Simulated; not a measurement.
# O6Ba2YRu, PBE with spin-orbit coupling: a self-consistent calculation at fixed positions

Program: an electronic-structure code (development build), plane waves with its own PAW datasets. The cell is strained, with displaced atoms. It was generated, and needn't be a real material.

## Input

Lengths are in Å, energies in eV and positions fractional. Keys for the starting density, mixing and convergence are left out.

```yaml
crystal:
  lattice:
    - [-0.061206, 4.248815, 4.222096]
    - [4.207727, 0.021213, 4.139677]
    - [4.19042, 4.149089, 0.03852]
  atoms:
    - { symbol: O, position: [0.730397, 0.265982, 0.26479] }
    - { symbol: O, position: [0.271561, 0.739886, 0.262193] }
    - { symbol: O, position: [0.267301, 0.727893, 0.734086] }
    - { symbol: O, position: [0.734966, 0.262793, 0.736152] }
    - { symbol: O, position: [0.268689, 0.27047, 0.735437] }
    - { symbol: O, position: [0.739726, 0.736149, 0.25896] }
    - { symbol: Ba, position: [0.253854, 0.247308, 0.243646] }
    - { symbol: Ba, position: [0.749848, 0.7469, 0.755947] }
    - { symbol: "Y", position: [0.002849, 0.001024, 0.992263] }
    - { symbol: Ru, position: [0.502878, 0.498187, 0.499762] }
kpoints:
  mp_grid: { grid: [4, 4, 4], shift: [0.5, 0.0, 0.0] }
magnetization:
  noncollinear: true
  spin_orbit: true
scf:
  occupations: { method: fermi_dirac, width: 0.0121 }
hamiltonian:
  pseudopotentials: { kind: paw_fr }
  xc: pbe
basis:
  ecutwfc: 420
```

## Result

- Free energy: -25052.1941 eV per cell, -2505.2194 eV per atom (its zero depends on the PAW datasets)
- Energy extrapolated to zero smearing: -25052.1909 eV per cell
- Valence electrons: 83
- k-points at the start of the run: 32
- Spin: spinor wavefunctions, with every site's spin moment under 0.01 μB

Electrons near each atom are the smooth valence density's integral over a sphere (radii in Å: O 0.95, Ba 1.40, Y 1.40, Ru 1.40). The spheres may overlap, only waves up to 11 Å⁻¹ are summed, and the values aren't ionic charges.

| Atom | Electrons |
|---|---|
| O 1 | 5.66 |
| O 2 | 5.67 |
| O 3 | 5.67 |
| O 4 | 5.68 |
| O 5 | 5.69 |
| O 6 | 5.67 |
| Ba 7 | 7.37 |
| Ba 8 | 7.37 |
| Y 9 | 9.19 |
| Ru 10 | 15.86 |

Long-wave Fourier components of the smooth valence density, as its integral over the cell times exp(-iG·r), in electrons:

| h k l | d, Å | Re | Im |
|---|---|---|---|
| 1 0 0 | 4.935 | -8.52 | 0.15 |
| 1 1 1 | 4.841 | -8.94 | 0.30 |
| 0 1 0 | 4.807 | -8.07 | -0.17 |
| 0 0 1 | 4.781 | -7.06 | 0.32 |
| 0 1 1 | 4.229 | 18.8 | -0.06 |
| 1 0 1 | 4.186 | 18.7 | 0.32 |
| 1 1 0 | 4.160 | 18.7 | 0.14 |
| 1 -1 0 | 3.003 | 12.9 | -0.38 |
| 2 1 1 | 2.994 | 12.9 | 1.01 |
| 1 0 -1 | 2.981 | 12.7 | -0.50 |
| 1 2 1 | 2.951 | 12.6 | 0.05 |
| 1 1 2 | 2.948 | 12.4 | 0.17 |
| 0 1 -1 | 2.909 | 12.1 | 0.51 |
| 1 -1 -1 | 2.571 | -2.15 | -0.03 |

A later search on this cell and these settings reached a state 35 meV per atom lower, so the state above isn't the ground state.
